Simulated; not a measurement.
# La2In2Pd4, r2SCAN: a self-consistent calculation at fixed positions

Program: an electronic-structure code (development build), plane waves with its own PAW datasets. The cell is strained, with displaced atoms. It was generated, and needn't be a real material.

## Input

Lengths are in Å, energies in eV and positions fractional. Keys for the starting density, mixing and convergence are left out.

```yaml
crystal:
  lattice:
    - [2.38775, 3.940941, 0.009118]
    - [-2.370726, 3.931112, -0.042967]
    - [0.104898, -0.03936, 8.94633]
  atoms:
    - { symbol: La, position: [0.3467, 0.330953, 0.238693] }
    - { symbol: La, position: [0.656666, 0.679333, 0.737011] }
    - { symbol: In, position: [0.976706, 0.954786, 0.000601] }
    - { symbol: In, position: [0.005275, 0.021026, 0.501839] }
    - { symbol: Pd, position: [0.329729, 0.339431, 0.594113] }
    - { symbol: Pd, position: [0.685438, 0.616699, 0.074932] }
    - { symbol: Pd, position: [0.329254, 0.312238, 0.915795] }
    - { symbol: Pd, position: [0.672073, 0.649504, 0.427591] }
kpoints:
  mp_grid: { grid: [5, 5, 2], shift: [0.0, 0.0, 0.5] }
magnetization:
  spin_polarized: false
scf:
  occupations: { method: fermi_dirac, width: 0.0795 }
  lower_state_search: "off"
hamiltonian:
  pseudopotentials: { kind: paw }
  xc: r2scan
basis:
  ecutwfc: 500
```

## Result

- Free energy: -51702.2271 eV per cell, -6462.7784 eV per atom (its zero depends on the PAW datasets)
- Energy extrapolated to zero smearing: -51702.2052 eV per cell
- Valence electrons: 120
- k-points at the start of the run: 25
- Spin: not polarised

Electrons near each atom are the smooth valence density's integral over a sphere (radii in Å: La 1.40, In 1.40, Pd 1.40). The spheres may overlap, only waves up to 11 Å⁻¹ are summed, and the values aren't ionic charges.

| Atom | Electrons |
|---|---|
| La 1 | 8.25 |
| La 2 | 8.32 |
| In 3 | 11.65 |
| In 4 | 11.63 |
| Pd 5 | 17.43 |
| Pd 6 | 17.44 |
| Pd 7 | 17.42 |
| Pd 8 | 17.43 |

Long-wave Fourier components of the smooth valence density, as the integral over the cell of the density times exp(-iG·r), in electrons:

| h k l | d, Å | Re | Im |
|---|---|---|---|
| 0 0 1 | 8.944 | 0.34 | 2.99 |
| 0 0 2 | 4.472 | 37.2 | -3.42 |
| 1 0 0 | 4.080 | -13.9 | 1.80 |
| 0 1 0 | 4.064 | -19.0 | -2.57 |
| 1 1 0 | 3.936 | -14.2 | -0.19 |
| 0 1 -1 | 3.734 | -12.5 | -1.93 |
| 1 0 1 | 3.733 | 15.2 | -0.67 |
| 1 0 -1 | 3.691 | -13.8 | 2.34 |
| 0 1 1 | 3.667 | 11.4 | 1.71 |
| 1 1 -1 | 3.614 | 12.3 | 8.29 |
| 1 1 1 | 3.591 | -14.5 | 0.93 |
| 0 1 -2 | 3.044 | 5.39 | -1.43 |
| 1 0 2 | 3.037 | 8.75 | 4.74 |
| 1 0 -2 | 2.992 | 8.41 | 4.37 |

This state isn't known to be the ground state.
